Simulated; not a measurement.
# O8P2Ti2N, a composed functional: a self-consistent calculation at fixed positions

Program: an electronic-structure code (development build), plane waves with its own PAW datasets. The cell is a crystal's, with a point defect. It was generated, and needn't be a real material.

## Input

Lengths are in Å, energies in eV and positions fractional. Keys for the starting density, mixing and convergence are left out.

```yaml
crystal:
  lattice:
    - [2.660834, 3.967226, 0.001349]
    - [2.66176, -3.967846, 0.000652]
    - [-0.002397, -0.000559, -6.372531]
  atoms:
    - { symbol: O, position: [0.711376, 0.784595, 0.749799] }
    - { symbol: O, position: [0.291358, 0.217178, 0.248033] }
    - { symbol: O, position: [0.764727, 0.702983, 0.241791] }
    - { symbol: O, position: [0.221398, 0.287041, 0.74679] }
    - { symbol: P, position: [0.343396, 0.648964, 0.750143] }
    - { symbol: P, position: [0.650675, 0.339347, 0.247667] }
    - { symbol: Ti, position: [0.999462, 0.000662, 0.004831] }
    - { symbol: Ti, position: [0.003744, 0.000496, 0.502951] }
    - { symbol: O, position: [0.239424, 0.757796, 0.951201] }
    - { symbol: O, position: [0.758318, 0.239989, 0.45059] }
    - { symbol: O, position: [0.759083, 0.24409, 0.047562] }
    - { symbol: O, position: [0.249513, 0.760171, 0.550848] }
    - { symbol: "N", position: [0.351951, 0.706614, 0.233837] }
kpoints:
  mp_grid: { grid: [4, 4, 3], shift: [0.0, 0.0, 0.0] }
magnetization:
  spin_polarized: false
scf:
  occupations: { method: fermi_dirac }
  lower_state_search: "off"
hamiltonian:
  pseudopotentials: { kind: paw }
  xc: { exchange: rpbe, correlation: vwn5 }
basis:
  ecutwfc: 420
```

## Result

- Free energy: -11613.1382 eV per cell, -893.3183 eV per atom (its zero depends on the PAW datasets)
- Energy extrapolated to zero smearing: -11613.0103 eV per cell
- Valence electrons: 87
- k-points at the start of the run: 26
- Spin: not polarised

Electrons near each atom are the smooth valence density's integral over a sphere (radii in Å: O 0.95, P 1.39, Ti 1.40, N 1.02). The spheres may overlap, only waves up to 11 Å⁻¹ are summed, and the values aren't ionic charges.

| Atom | Electrons |
|---|---|
| O 1 | 5.90 |
| O 2 | 5.93 |
| O 3 | 5.89 |
| O 4 | 5.92 |
| P 5 | 9.17 |
| P 6 | 9.31 |
| Ti 7 | 11.40 |
| Ti 8 | 11.33 |
| O 9 | 5.96 |
| O 10 | 5.97 |
| O 11 | 6.01 |
| O 12 | 5.99 |
| N 13 | 4.37 |

Long-wave Fourier components of the smooth valence density, as its integral over the cell times exp(-iG·r), in electrons:

| h k l | d, Å | Re | Im |
|---|---|---|---|
| 0 0 1 | 6.372 | 0.78 | -4.59 |
| 0 1 0 | 4.421 | 14.6 | 3.56 |
| 1 0 0 | 4.420 | 12.3 | -3.42 |
| 1 -1 0 | 3.967 | 11.0 | 3.24 |
| 0 1 -1 | 3.633 | 5.79 | -0.54 |
| 1 0 -1 | 3.633 | -6.61 | -2.33 |
| 0 1 1 | 3.631 | -6.49 | 1.70 |
| 1 0 1 | 3.631 | 6.73 | 2.90 |
| 1 -1 -1 | 3.368 | 8.02 | -2.17 |
| 1 -1 1 | 3.368 | -8.06 | 2.17 |
| 0 0 2 | 3.186 | 4.68 | -2.33 |
| 1 1 0 | 2.661 | 18.0 | -1.75 |
| 1 0 -2 | 2.586 | 17.7 | 2.46 |
| 0 1 -2 | 2.586 | 15.0 | -2.50 |

This state isn't known to be the ground state.
